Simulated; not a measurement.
# O8S2Ni2, a composed functional: a self-consistent calculation at fixed positions

Program: an electronic-structure code (development build), plane waves with its own PAW datasets. The cell is strained, with displaced atoms. It was generated, and needn't be a real material.

## Input

Lengths are in Å, energies in eV and positions fractional. Keys for the starting density, mixing and convergence are left out.

```yaml
crystal:
  lattice:
    - [2.545141, 3.862251, 0.124839]
    - [2.57515, -3.881977, 0.05387]
    - [-0.21972, -0.057359, -6.298607]
  atoms:
    - { symbol: O, position: [0.251095, 0.749927, 0.943758] }
    - { symbol: O, position: [0.74566, 0.254683, 0.459361] }
    - { symbol: O, position: [0.747139, 0.25195, 0.051546] }
    - { symbol: O, position: [0.245142, 0.742862, 0.550484] }
    - { symbol: S, position: [0.364818, 0.641419, 0.745041] }
    - { symbol: S, position: [0.644215, 0.366958, 0.250946] }
    - { symbol: Ni, position: [0.996858, 0.005391, 0.002783] }
    - { symbol: Ni, position: [0.99878, 0.998345, 0.501537] }
    - { symbol: O, position: [0.729623, 0.766601, 0.74918] }
    - { symbol: O, position: [0.269807, 0.232322, 0.252195] }
    - { symbol: O, position: [0.765423, 0.727761, 0.246548] }
    - { symbol: O, position: [0.229499, 0.275023, 0.74724] }
kpoints:
  mp_grid: { grid: [4, 4, 3], shift: [0.0, 0.5, 0.0] }
magnetization:
  spin_polarized: false
scf:
  occupations: { method: fermi_dirac }
  lower_state_search: "off"
hamiltonian:
  pseudopotentials: { kind: paw }
  xc: { exchange: { b88: 0.89, rpw86: 0.11 }, correlation: lyp }
basis:
  ecutwfc: 420
```

## Result

- Free energy: -18065.6628 eV per cell, -1505.4719 eV per atom (its zero depends on the PAW datasets)
- Energy extrapolated to zero smearing: -18065.5426 eV per cell
- Valence electrons: 96
- k-points at the start of the run: 24
- Spin: not polarised

Electrons near each atom are the smooth valence density's integral over a sphere (radii in Å: O 0.95, S 1.32, Ni 1.38). The spheres may overlap, only waves up to 11 Å⁻¹ are summed, and the values aren't ionic charges.

| Atom | Electrons |
|---|---|
| O 1 | 5.87 |
| O 2 | 5.86 |
| O 3 | 5.88 |
| O 4 | 5.95 |
| S 5 | 9.08 |
| S 6 | 8.75 |
| Ni 7 | 17.87 |
| Ni 8 | 17.89 |
| O 9 | 5.87 |
| O 10 | 5.83 |
| O 11 | 5.87 |
| O 12 | 5.85 |

Long-wave Fourier components of the smooth valence density, as its integral over the cell times exp(-iG·r), in electrons:

| h k l | d, Å | Re | Im |
|---|---|---|---|
| 0 0 1 | 6.286 | -0.42 | 0.37 |
| 0 1 0 | 4.283 | 25.1 | -0.22 |
| 1 0 0 | 4.248 | 25.8 | 0.51 |
| 1 -1 0 | 3.872 | 27.7 | 0.66 |
| 1 0 -1 | 3.637 | -10.6 | 0.42 |
| 0 1 -1 | 3.621 | 10.8 | -0.28 |
| 0 1 1 | 3.463 | -9.82 | -0.55 |
| 1 0 1 | 3.413 | 9.97 | 0.41 |
| 1 -1 -1 | 3.324 | 9.87 | 1.36 |
| 1 -1 1 | 3.269 | -9.58 | 0.21 |
| 0 0 2 | 3.143 | 19.3 | -1.41 |
| 1 0 -2 | 2.614 | 26.6 | 1.45 |
| 0 1 -2 | 2.594 | 27.7 | -0.28 |
| 1 1 0 | 2.555 | 27.9 | 0.04 |

This state isn't known to be the ground state.
